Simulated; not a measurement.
# Ag2Ba2S8B2, r2SCAN: a self-consistent calculation at fixed positions

Program: an electronic-structure code (development build), plane waves with its own PAW datasets. The cell is a known structure type with other elements put in, then strained and with its atoms displaced. It was generated, and needn't be a real material.

## Input

Lengths are in Å, energies in eV and positions fractional. Keys for the starting density, mixing and convergence are left out.

```yaml
crystal:
  lattice:
    - [0.189216, 6.01107, 0.009812]
    - [7.587984, -2.778487, -0.087414]
    - [1.640169, 0.034432, -7.18092]
  atoms:
    - { symbol: Ag, position: [0.4599, 0.907172, 0.24675] }
    - { symbol: Ag, position: [0.577533, 0.110646, 0.734848] }
    - { symbol: Ba, position: [0.798995, 0.64058, 0.685601] }
    - { symbol: Ba, position: [0.183554, 0.352631, 0.337886] }
    - { symbol: S, position: [0.362955, 0.666403, 0.577192] }
    - { symbol: S, position: [0.62867, 0.306831, 0.445461] }
    - { symbol: S, position: [0.972105, 0.982612, 0.289753] }
    - { symbol: S, position: [0.027432, 0.046154, 0.687962] }
    - { symbol: S, position: [0.63338, 0.695377, 0.063534] }
    - { symbol: S, position: [0.903992, 0.297221, 0.93115] }
    - { symbol: S, position: [0.404074, 0.262851, 0.942117] }
    - { symbol: S, position: [0.078231, 0.742599, 0.042841] }
    - { symbol: B, position: [0.872064, 0.762435, 0.156075] }
    - { symbol: B, position: [0.147087, 0.224806, 0.822546] }
kpoints:
  mp_grid: { grid: [3, 3, 3], shift: [0.5, 0.0, 0.0] }
magnetization:
  spin_polarized: false
scf:
  occupations: { method: gaussian, width: 0.0151 }
  lower_state_search: "off"
hamiltonian:
  pseudopotentials: { kind: paw }
  xc: r2scan
basis:
  ecutwfc: 500
```

## Result

- Free energy: -34701.7824 eV per cell, -2478.6987 eV per atom (its zero depends on the PAW datasets)
- Energy extrapolated to zero smearing: -34701.7819 eV per cell
- Valence electrons: 112
- k-points at the start of the run: 14
- Spin: not polarised

Electrons near each atom are the smooth valence density's integral over a sphere (radii in Å: Ag 1.40, Ba 1.40, S 1.32, B 1.15). The spheres may overlap, only waves up to 11 Å⁻¹ are summed, and the values aren't ionic charges.

| Atom | Electrons |
|---|---|
| Ag 1 | 17.76 |
| Ag 2 | 17.97 |
| Ba 3 | 7.38 |
| Ba 4 | 7.37 |
| S 5 | 5.20 |
| S 6 | 5.31 |
| S 7 | 5.19 |
| S 8 | 5.37 |
| S 9 | 5.68 |
| S 10 | 5.27 |
| S 11 | 5.46 |
| S 12 | 5.69 |
| B 13 | 3.91 |
| B 14 | 3.10 |

Long-wave Fourier components of the smooth valence density, as its integral over the cell times exp(-iG·r), in electrons:

| h k l | d, Å | Re | Im |
|---|---|---|---|
| 0 1 0 | 7.461 | 20.6 | -3.13 |
| 0 0 1 | 7.163 | 0.27 | 1.69 |
| 0 1 1 | 5.899 | 19.9 | 0.89 |
| 1 0 0 | 5.689 | -19.0 | 4.91 |
| 1 -1 0 | 5.456 | -14.0 | -0.05 |
| 0 1 -1 | 4.654 | -17.6 | 5.46 |
| 1 0 1 | 4.651 | -9.77 | 1.74 |
| 1 -1 -1 | 4.540 | -10.1 | -2.27 |
| 1 0 -1 | 4.282 | 17.3 | 0.14 |
| 1 -1 1 | 4.165 | 12.5 | -4.50 |
| 1 1 0 | 3.949 | -14.1 | 1.91 |
| 1 1 1 | 3.760 | -21.8 | 2.72 |
| 0 2 0 | 3.731 | -8.04 | -3.28 |
| 1 -2 0 | 3.721 | -16.1 | -2.01 |

This state isn't known to be the ground state.
